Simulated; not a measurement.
# Ca2Ni2Ge2H2, BLYP: a self-consistent calculation at fixed positions

Program: an electronic-structure code (development build), plane waves with its own PAW datasets. The cell matches entry 4118244 of the Crystallography Open Database, at 0.990 times its volume per atom.

## Input

Lengths are in Å, energies in eV and positions fractional. Keys for the starting density, mixing and convergence are left out.

```yaml
crystal:
  lattice:
    - [3.990183, 0.0, 0.0]
    - [0.0, 3.990183, 0.0]
    - [0.0, 0.0, 7.73862]
  atoms:
    - { symbol: Ca, position: [0.25, 0.25, 0.1507] }
    - { symbol: Ca, position: [0.75, 0.75, 0.8493] }
    - { symbol: Ni, position: [0.75, 0.25, 0.5] }
    - { symbol: Ni, position: [0.25, 0.75, 0.5] }
    - { symbol: Ge, position: [0.25, 0.25, 0.6605] }
    - { symbol: Ge, position: [0.75, 0.75, 0.3395] }
    - { symbol: H, position: [0.75, 0.25, 0.0] }
    - { symbol: H, position: [0.25, 0.75, 0.0] }
kpoints:
  mp_grid: { grid: [5, 5, 3], shift: [0.5, 0.5, 0.5] }
magnetization:
  spin_polarized: false
scf:
  occupations: { method: fermi_dirac, width: 0.0837 }
  lower_state_search: "off"
hamiltonian:
  pseudopotentials: { kind: paw }
  xc: blyp
basis:
  ecutwfc: 420
```

## Result

- Free energy: -23988.3973 eV per cell, -2998.5497 eV per atom (its zero depends on the PAW datasets)
- Energy extrapolated to zero smearing: -23988.3642 eV per cell
- Valence electrons: 86
- k-points at the start of the run: 12
- Spin: not polarised

Electrons near each atom are the smooth valence density's integral over a sphere (radii in Å: Ca 1.40, Ni 1.38, Ge 1.40, H 0.66). The spheres may overlap, only waves up to 11 Å⁻¹ are summed, and the values aren't ionic charges.

| Atom | Electrons |
|---|---|
| Ca 1 | 8.48 |
| Ca 2 | 8.48 |
| Ni 3 | 17.78 |
| Ni 4 | 17.78 |
| Ge 5 | 13.17 |
| Ge 6 | 13.17 |
| H 7 | 0.69 |
| H 8 | 0.69 |

Long-wave Fourier components of the smooth valence density, as its integral over the cell times exp(-iG·r), in electrons:

| h k l | d, Å | Re | Im |
|---|---|---|---|
| 0 0 1 | 7.739 | -36.0 | 0.00 |
| 0 0 2 | 3.869 | 18.2 | 0.00 |
| 0 1 1 | 3.546 | 7.58 | 0.00 |
| 0 1 -1 | 3.546 | -7.58 | 0.00 |
| 1 0 1 | 3.546 | 7.58 | 0.00 |
| 1 0 -1 | 3.546 | -7.58 | 0.00 |
| 1 1 0 | 2.821 | -1.33 | 0.00 |
| 1 -1 0 | 2.821 | 1.33 | 0.00 |
| 0 1 2 | 2.778 | -26.6 | 0.00 |
| 0 1 -2 | 2.778 | 26.6 | 0.00 |
| 1 0 2 | 2.778 | -26.6 | 0.00 |
| 1 0 -2 | 2.778 | 26.6 | 0.00 |
| 1 1 1 | 2.651 | -20.4 | 0.00 |
| 1 1 -1 | 2.651 | -20.4 | 0.00 |

This state isn't known to be the ground state.
